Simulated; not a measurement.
# La2Pd2K2O6, LDA: a self-consistent calculation at fixed positions

Program: an electronic-structure code (development build), plane waves with its own PAW datasets. The cell is strained, with displaced atoms. It was generated, and needn't be a real material.

## Input

Lengths are in Å, energies in eV and positions fractional. Keys for the starting density, mixing and convergence are left out.

```yaml
crystal:
  lattice:
    - [-0.069564, 3.79505, 0.00329]
    - [6.689966, -2.014715, -0.024297]
    - [2.014229, -0.04096, -6.99476]
  atoms:
    - { symbol: La, position: [0.670327, 0.2992, 0.922528] }
    - { symbol: La, position: [0.352699, 0.705402, 0.079288] }
    - { symbol: Pd, position: [0.000263, 0.009201, 0.225746] }
    - { symbol: Pd, position: [0.985606, 0.998032, 0.773662] }
    - { symbol: K, position: [0.363513, 0.721294, 0.557777] }
    - { symbol: K, position: [0.650647, 0.284851, 0.432686] }
    - { symbol: O, position: [0.820814, 0.665069, 0.865614] }
    - { symbol: O, position: [0.151805, 0.328828, 0.120715] }
    - { symbol: O, position: [0.488543, 0.988702, 0.799517] }
    - { symbol: O, position: [0.493902, 0.004266, 0.209691] }
    - { symbol: O, position: [0.141527, 0.317542, 0.704588] }
    - { symbol: O, position: [0.864458, 0.693109, 0.286857] }
kpoints:
  mp_grid: { grid: [5, 3, 3], shift: [0.0, 0.0, 0.5] }
magnetization:
  spin_polarized: false
scf:
  occupations: { method: fermi_dirac, width: 0.0825 }
  lower_state_search: "off"
hamiltonian:
  pseudopotentials: { kind: paw }
  xc: lda
basis:
  ecutwfc: 420
```

## Result

- Free energy: -32174.5651 eV per cell, -2681.2138 eV per atom (its zero depends on the PAW datasets)
- Energy extrapolated to zero smearing: -32174.5498 eV per cell
- Valence electrons: 112
- k-points at the start of the run: 23
- Spin: not polarised

Electrons near each atom are the smooth valence density's integral over a sphere (radii in Å: La 1.40, Pd 1.40, K 1.40, O 0.95). The spheres may overlap, only waves up to 11 Å⁻¹ are summed, and the values aren't ionic charges.

| Atom | Electrons |
|---|---|
| La 1 | 8.43 |
| La 2 | 8.40 |
| Pd 3 | 17.96 |
| Pd 4 | 17.88 |
| K 5 | 7.92 |
| K 6 | 7.91 |
| O 7 | 5.62 |
| O 8 | 5.66 |
| O 9 | 5.80 |
| O 10 | 5.81 |
| O 11 | 5.61 |
| O 12 | 5.63 |

Long-wave Fourier components of the smooth valence density, as its integral over the cell times exp(-iG·r), in electrons:

| h k l | d, Å | Re | Im |
|---|---|---|---|
| 0 0 1 | 6.988 | 14.3 | -0.32 |
| 0 1 0 | 6.386 | 25.6 | -0.30 |
| 0 1 1 | 5.551 | 6.78 | -0.96 |
| 0 1 -1 | 4.169 | 1.43 | 0.22 |
| 1 -1 0 | 3.671 | 11.4 | 2.46 |
| 1 0 0 | 3.603 | 14.6 | 1.68 |
| 0 1 2 | 3.506 | -29.8 | -0.05 |
| 0 0 2 | 3.494 | -27.6 | 0.33 |
| 1 -1 -1 | 3.365 | 7.01 | -0.13 |
| 1 0 1 | 3.308 | 4.35 | 0.29 |
| 0 2 1 | 3.271 | 2.93 | 0.56 |
| 0 2 0 | 3.193 | 4.50 | 0.16 |
| 1 -1 1 | 3.145 | 1.70 | 0.97 |
| 1 0 -1 | 3.106 | 4.63 | 0.57 |

This state isn't known to be the ground state.
